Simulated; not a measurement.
# O8Zn4Sr4, revPBE: a self-consistent calculation at fixed positions

Program: an electronic-structure code (development build), plane waves with its own PAW datasets. The cell is disordered. It was generated, and needn't be a real material.

## Input

Lengths are in Å, energies in eV and positions fractional. Keys for the starting density, mixing and convergence are left out.

```yaml
crystal:
  lattice:
    - [5.430359, 0.482094, 0.407297]
    - [0.07637, 6.11331, -0.271415]
    - [0.872266, 0.484838, 6.924502]
  atoms:
    - { symbol: O, position: [0.574962, 0.251013, 0.239282] }
    - { symbol: O, position: [0.855706, 0.482461, 0.504515] }
    - { symbol: O, position: [0.91773, 0.337036, 0.698837] }
    - { symbol: O, position: [0.926794, 0.022312, 0.264333] }
    - { symbol: Zn, position: [0.48082, 0.503655, 0.834298] }
    - { symbol: Zn, position: [0.604447, 0.849681, 0.906937] }
    - { symbol: Zn, position: [0.239793, 0.388787, 0.404888] }
    - { symbol: Zn, position: [0.324764, 0.06137, 0.15768] }
    - { symbol: O, position: [0.75981, 0.03305, 0.08295] }
    - { symbol: O, position: [0.862749, 0.083257, 0.839978] }
    - { symbol: O, position: [0.116318, 0.782105, 0.2521] }
    - { symbol: O, position: [0.161313, 0.001938, 0.924561] }
    - { symbol: Sr, position: [0.60207, 0.137814, 0.581278] }
    - { symbol: Sr, position: [0.094225, 0.748611, 0.66872] }
    - { symbol: Sr, position: [0.001757, 0.387063, 0.026872] }
    - { symbol: Sr, position: [0.590169, 0.709898, 0.313381] }
kpoints:
  mp_grid: { grid: [4, 3, 3], shift: [0.0, 0.0, 0.5] }
magnetization:
  spin_polarized: false
scf:
  occupations: { method: fermi_dirac }
  lower_state_search: "off"
hamiltonian:
  pseudopotentials: { kind: paw }
  xc: revpbe
basis:
  ecutwfc: 420
```

## Result

- Free energy: -32020.2502 eV per cell, -2001.2656 eV per atom (its zero depends on the PAW datasets)
- Energy extrapolated to zero smearing: -32020.1511 eV per cell
- Valence electrons: 136
- k-points at the start of the run: 19
- Spin: not polarised

Electrons near each atom are the smooth valence density's integral over a sphere (radii in Å: O 0.95, Zn 1.40, Sr 1.40). The spheres may overlap, only waves up to 11 Å⁻¹ are summed, and the values aren't ionic charges.

| Atom | Electrons |
|---|---|
| O 1 | 5.58 |
| O 2 | 5.57 |
| O 3 | 5.52 |
| O 4 | 5.51 |
| Zn 5 | 11.25 |
| Zn 6 | 11.66 |
| Zn 7 | 11.40 |
| Zn 8 | 11.65 |
| O 9 | 5.55 |
| O 10 | 5.59 |
| O 11 | 5.48 |
| O 12 | 5.54 |
| Sr 13 | 8.20 |
| Sr 14 | 8.19 |
| Sr 15 | 8.18 |
| Sr 16 | 8.18 |

Long-wave Fourier components of the smooth valence density, as the integral over the cell of the density times exp(-iG·r), in electrons:

| h k l | d, Å | Re | Im |
|---|---|---|---|
| 0 0 1 | 6.849 | 10.8 | -4.31 |
| 0 1 0 | 6.091 | 8.26 | -7.91 |
| 1 0 0 | 5.329 | -2.55 | 2.58 |
| 1 0 1 | 4.690 | -15.6 | 3.58 |
| 0 1 1 | 4.568 | 16.1 | -5.75 |
| 0 1 -1 | 4.535 | 24.9 | 13.4 |
| 1 1 0 | 4.211 | 0.07 | 2.39 |
| 1 1 1 | 3.884 | 4.87 | -2.09 |
| 1 0 -1 | 3.846 | 5.34 | 1.40 |
| 1 -1 0 | 3.836 | -0.29 | 9.05 |
| 1 -1 1 | 3.568 | -1.74 | 4.10 |
| 0 0 2 | 3.425 | -9.93 | 10.8 |
| 1 1 -1 | 3.349 | -1.60 | -22.0 |
| 1 0 2 | 3.189 | 4.10 | -8.24 |

This state isn't known to be the ground state.
